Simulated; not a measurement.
# Be2K2F8Pb, PBE: a self-consistent calculation at fixed positions

Program: an electronic-structure code (development build), plane waves with its own PAW datasets. The cell is strained, with displaced atoms. It was generated, and needn't be a real material.

## Input

Lengths are in Å, energies in eV and positions fractional. Keys for the starting density, mixing and convergence are left out.

```yaml
crystal:
  lattice:
    - [5.545524, 0.009144, -0.005405]
    - [-2.764843, 4.784057, 0.000363]
    - [-2.776893, 1.58825, 6.941425]
  atoms:
    - { symbol: Be, position: [0.401131, 0.59053, 0.223038] }
    - { symbol: Be, position: [0.567964, 0.385644, 0.77878] }
    - { symbol: K, position: [0.194676, 0.797032, 0.593869] }
    - { symbol: K, position: [0.802192, 0.219105, 0.382299] }
    - { symbol: F, position: [0.342637, 0.651534, 0.99254] }
    - { symbol: F, position: [0.664567, 0.318193, 0.008445] }
    - { symbol: Pb, position: [0.995143, 0.01558, 0.002216] }
    - { symbol: F, position: [0.309994, 0.741139, 0.29454] }
    - { symbol: F, position: [0.299573, 0.277251, 0.283606] }
    - { symbol: F, position: [0.723953, 0.735391, 0.291521] }
    - { symbol: F, position: [0.713565, 0.256659, 0.706674] }
    - { symbol: F, position: [0.261715, 0.283487, 0.707973] }
    - { symbol: F, position: [0.710135, 0.747968, 0.702379] }
kpoints:
  mp_grid: { grid: [4, 4, 3], shift: [0.0, 0.5, 0.0] }
magnetization:
  spin_polarized: false
scf:
  occupations: { method: fermi_dirac }
  lower_state_search: "off"
hamiltonian:
  pseudopotentials: { kind: paw }
  xc: pbe
basis:
  ecutwfc: 420
```

## Result

- Free energy: -21650.0846 eV per cell, -1665.3911 eV per atom (its zero depends on the PAW datasets)
- Energy extrapolated to zero smearing: -21650.0846 eV per cell
- Valence electrons: 92
- k-points at the start of the run: 24
- Spin: not polarised

Electrons near each atom are the smooth valence density's integral over a sphere (radii in Å: Be 1.31, K 1.40, F 0.96, Pb 1.40). The spheres may overlap, only waves up to 11 Å⁻¹ are summed, and the values aren't ionic charges.

| Atom | Electrons |
|---|---|
| Be 1 | 6.61 |
| Be 2 | 5.31 |
| K 3 | 7.83 |
| K 4 | 7.85 |
| F 5 | 6.73 |
| F 6 | 6.73 |
| Pb 7 | 11.62 |
| F 8 | 6.78 |
| F 9 | 6.79 |
| F 10 | 6.78 |
| F 11 | 6.73 |
| F 12 | 6.79 |
| F 13 | 6.71 |

Long-wave Fourier components of the smooth valence density, as its integral over the cell times exp(-iG·r), in electrons:

| h k l | d, Å | Re | Im |
|---|---|---|---|
| 0 0 1 | 6.939 | 3.14 | -1.26 |
| 1 0 0 | 4.681 | -2.90 | 0.70 |
| 1 -1 -1 | 4.671 | 2.51 | 1.73 |
| 0 1 0 | 4.668 | 1.62 | -1.59 |
| 1 0 -1 | 4.367 | 5.69 | -1.04 |
| 1 -1 0 | 4.351 | 6.83 | 4.23 |
| 0 1 1 | 4.349 | 6.37 | -2.18 |
| 1 -1 -2 | 3.527 | -3.21 | -0.02 |
| 1 0 1 | 3.527 | -2.86 | 1.70 |
| 0 1 -1 | 3.526 | -3.70 | -2.83 |
| 0 0 2 | 3.470 | -8.90 | -0.76 |
| 1 0 -2 | 3.150 | 13.7 | -0.03 |
| 1 -1 1 | 3.141 | 11.8 | 1.64 |
| 0 1 2 | 3.140 | 9.38 | -0.21 |

This state isn't known to be the ground state.
